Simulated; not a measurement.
# Si4Re4La2, a composed functional: a self-consistent calculation at fixed positions

Program: an electronic-structure code (development build), plane waves with its own PAW datasets. The cell is strained, with displaced atoms. It was generated, and needn't be a real material.

## Input

Lengths are in Å, energies in eV and positions fractional. Keys for the starting density, mixing and convergence are left out.

```yaml
crystal:
  lattice:
    - [0.021774, 4.14386, 0.005944]
    - [4.235457, 0.02225, 0.00691]
    - [2.111455, 2.06797, -10.487798]
  atoms:
    - { symbol: Si, position: [0.597521, 0.326564, 0.282242] }
    - { symbol: Si, position: [0.407561, 0.64466, 0.717186] }
    - { symbol: Re, position: [0.00394, 0.719553, 0.58004] }
    - { symbol: Re, position: [0.015552, 0.269353, 0.433389] }
    - { symbol: Re, position: [0.465862, 0.227145, 0.577173] }
    - { symbol: Re, position: [0.565002, 0.802749, 0.42961] }
    - { symbol: La, position: [0.199564, 0.90213, 0.152371] }
    - { symbol: La, position: [0.826199, 0.069953, 0.820112] }
    - { symbol: Si, position: [0.740195, 0.485892, 0.059909] }
    - { symbol: Si, position: [0.229149, 0.570155, 0.90988] }
kpoints:
  mp_grid: { grid: [5, 4, 2], shift: [0.5, 0.5, 0.0] }
magnetization:
  spin_polarized: false
scf:
  occupations: { method: cold, width: 0.276 }
  lower_state_search: "off"
hamiltonian:
  pseudopotentials: { kind: paw }
  xc:
    exchange: { pbe: { weight: 1.0, kappa: 0.991, mu: 0.2315 } }
    correlation: lda
basis:
  ecutwfc: 420
```

## Result

- Free energy: -59188.0033 eV per cell, -5918.8003 eV per atom (its zero depends on the PAW datasets)
- Energy extrapolated to zero smearing: -59188.0065 eV per cell
- Valence electrons: 98
- k-points at the start of the run: 20
- Spin: not polarised

Electrons near each atom are the smooth valence density's integral over a sphere (radii in Å: Si 1.40, Re 1.40, La 1.40). The spheres may overlap, only waves up to 11 Å⁻¹ are summed, and the values aren't ionic charges.

| Atom | Electrons |
|---|---|
| Si 1 | 3.73 |
| Si 2 | 4.16 |
| Re 3 | 14.01 |
| Re 4 | 13.94 |
| Re 5 | 14.03 |
| Re 6 | 13.94 |
| La 7 | 8.29 |
| La 8 | 8.38 |
| Si 9 | 3.57 |
| Si 10 | 3.81 |

Long-wave Fourier components of the smooth valence density, as its integral over the cell times exp(-iG·r), in electrons:

| h k l | d, Å | Re | Im |
|---|---|---|---|
| 0 0 1 | 10.494 | -35.9 | 3.12 |
| 0 0 2 | 5.247 | 20.0 | -2.57 |
| 0 1 0 | 4.154 | 6.22 | 0.92 |
| 0 1 1 | 4.149 | 1.92 | 1.47 |
| 1 0 0 | 4.067 | 2.55 | 0.35 |
| 1 0 1 | 4.063 | -0.77 | -0.15 |
| 0 1 -1 | 3.628 | -0.61 | 2.81 |
| 0 1 2 | 3.618 | 1.45 | 1.34 |
| 1 0 -1 | 3.570 | 4.16 | -2.43 |
| 1 0 2 | 3.561 | -9.30 | 0.28 |
| 0 0 3 | 3.498 | -14.5 | -1.82 |
| 0 1 -2 | 2.986 | -6.48 | -1.64 |
| 1 1 1 | 2.978 | -4.05 | -0.01 |
| 0 1 3 | 2.977 | -6.94 | -3.29 |

This state isn't known to be the ground state.
